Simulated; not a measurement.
# PaNa3F8, a composed functional: a self-consistent calculation at fixed positions

Program: an electronic-structure code (development build), plane waves with its own PAW datasets. The cell is disordered. It was generated, and needn't be a real material.

## Input

Lengths are in Å, energies in eV and positions fractional. Keys for the starting density, mixing and convergence are left out.

```yaml
crystal:
  lattice:
    - [4.547317, -3.883129, 0.687006]
    - [1.748365, 4.483325, -0.455293]
    - [-0.960204, 0.922193, 5.991171]
  atoms:
    - { symbol: Pa, position: [0.295291, 0.251056, 0.609261] }
    - { symbol: Na, position: [0.804078, 0.712803, 0.408409] }
    - { symbol: Na, position: [0.849984, 0.366001, 0.826028] }
    - { symbol: F, position: [0.265219, 0.345252, 0.018288] }
    - { symbol: F, position: [0.212713, 0.716604, 0.736005] }
    - { symbol: F, position: [0.805784, 0.198882, 0.288701] }
    - { symbol: F, position: [0.751207, 0.850633, 0.890665] }
    - { symbol: F, position: [0.623537, 0.068981, 0.482116] }
    - { symbol: F, position: [0.555516, 0.804798, 0.665181] }
    - { symbol: F, position: [0.043993, 0.02715, 0.954742] }
    - { symbol: F, position: [0.624749, 0.337967, 0.127036] }
    - { symbol: Na, position: [0.287077, 0.750834, 0.242408] }
kpoints:
  mp_grid: { grid: [3, 4, 3], shift: [0.5, 0.0, 0.5] }
magnetization:
  spin_polarized: false
scf:
  occupations: { method: fermi_dirac }
  lower_state_search: "off"
hamiltonian:
  pseudopotentials: { kind: paw }
  xc: { exchange: b88, correlation: lyp }
basis:
  ecutwfc: 420
```

## Result

- Free energy: -24624.1967 eV per cell, -2052.0164 eV per atom (its zero depends on the PAW datasets)
- Energy extrapolated to zero smearing: -24623.9848 eV per cell
- Valence electrons: 96
- k-points at the start of the run: 19
- Spin: not polarised

Electrons near each atom are the smooth valence density's integral over a sphere (radii in Å: Pa 1.40, Na 1.40, F 0.96). The spheres may overlap, only waves up to 11 Å⁻¹ are summed, and the values aren't ionic charges.

| Atom | Electrons |
|---|---|
| Pa 1 | 9.56 |
| Na 2 | 8.30 |
| Na 3 | 8.30 |
| F 4 | 6.68 |
| F 5 | 6.69 |
| F 6 | 6.67 |
| F 7 | 6.64 |
| F 8 | 6.75 |
| F 9 | 6.74 |
| F 10 | 6.66 |
| F 11 | 6.66 |
| Na 12 | 8.24 |

Long-wave Fourier components of the smooth valence density, as its integral over the cell times exp(-iG·r), in electrons:

| h k l | d, Å | Re | Im |
|---|---|---|---|
| 0 0 1 | 6.098 | 0.69 | 6.39 |
| 1 0 0 | 5.633 | -3.14 | 6.96 |
| 0 1 0 | 4.548 | 4.72 | -1.71 |
| 1 0 -1 | 4.393 | 4.93 | -6.66 |
| 1 -1 0 | 4.326 | -2.93 | 6.83 |
| 1 0 1 | 3.922 | 14.7 | -1.57 |
| 0 1 -1 | 3.731 | -1.01 | -9.35 |
| 1 -1 -1 | 3.601 | 13.2 | -6.02 |
| 0 1 1 | 3.566 | -8.77 | -7.21 |
| 1 -1 1 | 3.460 | 1.83 | 4.40 |
| 1 1 0 | 3.067 | 3.38 | 2.87 |
| 0 0 2 | 3.049 | -3.28 | 5.55 |
| 2 -1 0 | 2.868 | 5.41 | -6.50 |
| 1 1 -1 | 2.849 | 7.28 | 8.76 |

This state isn't known to be the ground state.
